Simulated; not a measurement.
# Mg3Sb2, PBE with spin-orbit coupling: a self-consistent calculation at fixed positions

Program: an electronic-structure code (development build), plane waves with its own PAW datasets. The cell is a known structure type with other elements put in, at an estimated volume, with no exact symmetry. It was generated, and needn't be a real material.

## Input

Lengths are in Å, energies in eV and positions fractional. Keys for the starting density, mixing and convergence are left out.

```yaml
crystal:
  lattice:
    - [4.46308514, -0.02934126, 0.04021335]
    - [-2.2569524, 4.0110904, -0.00751653]
    - [0.06357642, 0.02298452, 7.01373002]
  atoms:
    - { symbol: Mg, position: [0.314598, 0.680086, 0.610889] }
    - { symbol: Mg, position: [0.619813, 0.363707, 0.367072] }
    - { symbol: Sb, position: [0.290307, 0.665311, 0.237385] }
    - { symbol: Sb, position: [0.715508, 0.42468, 0.786137] }
    - { symbol: Mg, position: [0.917298, 0.972255, 0.980785] }
kpoints:
  mp_grid: { grid: [5, 5, 3], shift: [0.5, 0.0, 0.5] }
magnetization:
  noncollinear: true
  spin_orbit: true
scf:
  occupations: { method: fermi_dirac, width: 0.0638 }
hamiltonian:
  pseudopotentials: { kind: paw_fr }
  xc: pbe
basis:
  ecutwfc: 420
```

## Result

- Free energy: -18746.4643 eV per cell, -3749.2929 eV per atom (its zero depends on the PAW datasets)
- Energy extrapolated to zero smearing: -18746.4638 eV per cell
- Valence electrons: 60
- k-points at the start of the run: 38
- Spin: spinor wavefunctions, with every site's spin moment under 0.01 μB

Electrons near each atom are the smooth valence density's integral over a sphere (radii in Å: Mg 1.40, Sb 1.40). The spheres may overlap, only waves up to 11 Å⁻¹ are summed, and the values aren't ionic charges.

| Atom | Electrons |
|---|---|
| Mg 1 | 9.07 |
| Mg 2 | 9.01 |
| Sb 3 | 13.35 |
| Sb 4 | 13.33 |
| Mg 5 | 8.83 |

Long-wave Fourier components of the smooth valence density, as its integral over the cell times exp(-iG·r), in electrons:

| h k l | d, Å | Re | Im |
|---|---|---|---|
| 0 0 1 | 7.013 | -0.01 | -0.11 |
| 0 1 0 | 3.996 | -16.2 | 7.07 |
| 1 -1 0 | 3.918 | -8.57 | -2.14 |
| 1 0 0 | 3.875 | -7.06 | 2.15 |
| 0 0 2 | 3.506 | -11.1 | 4.78 |
| 0 1 1 | 3.482 | 15.0 | -1.60 |
| 0 1 -1 | 3.462 | 6.37 | 0.70 |
| 1 -1 1 | 3.439 | 16.8 | 4.04 |
| 1 0 1 | 3.419 | 0.36 | 10.3 |
| 1 -1 -1 | 3.402 | 2.91 | -0.80 |
| 1 0 -1 | 3.365 | 22.6 | 3.56 |
| 0 1 2 | 2.644 | 29.9 | -3.19 |
| 1 -1 2 | 2.629 | 27.7 | 10.7 |
| 0 1 -2 | 2.627 | 3.28 | 1.65 |

This state isn't known to be the ground state.
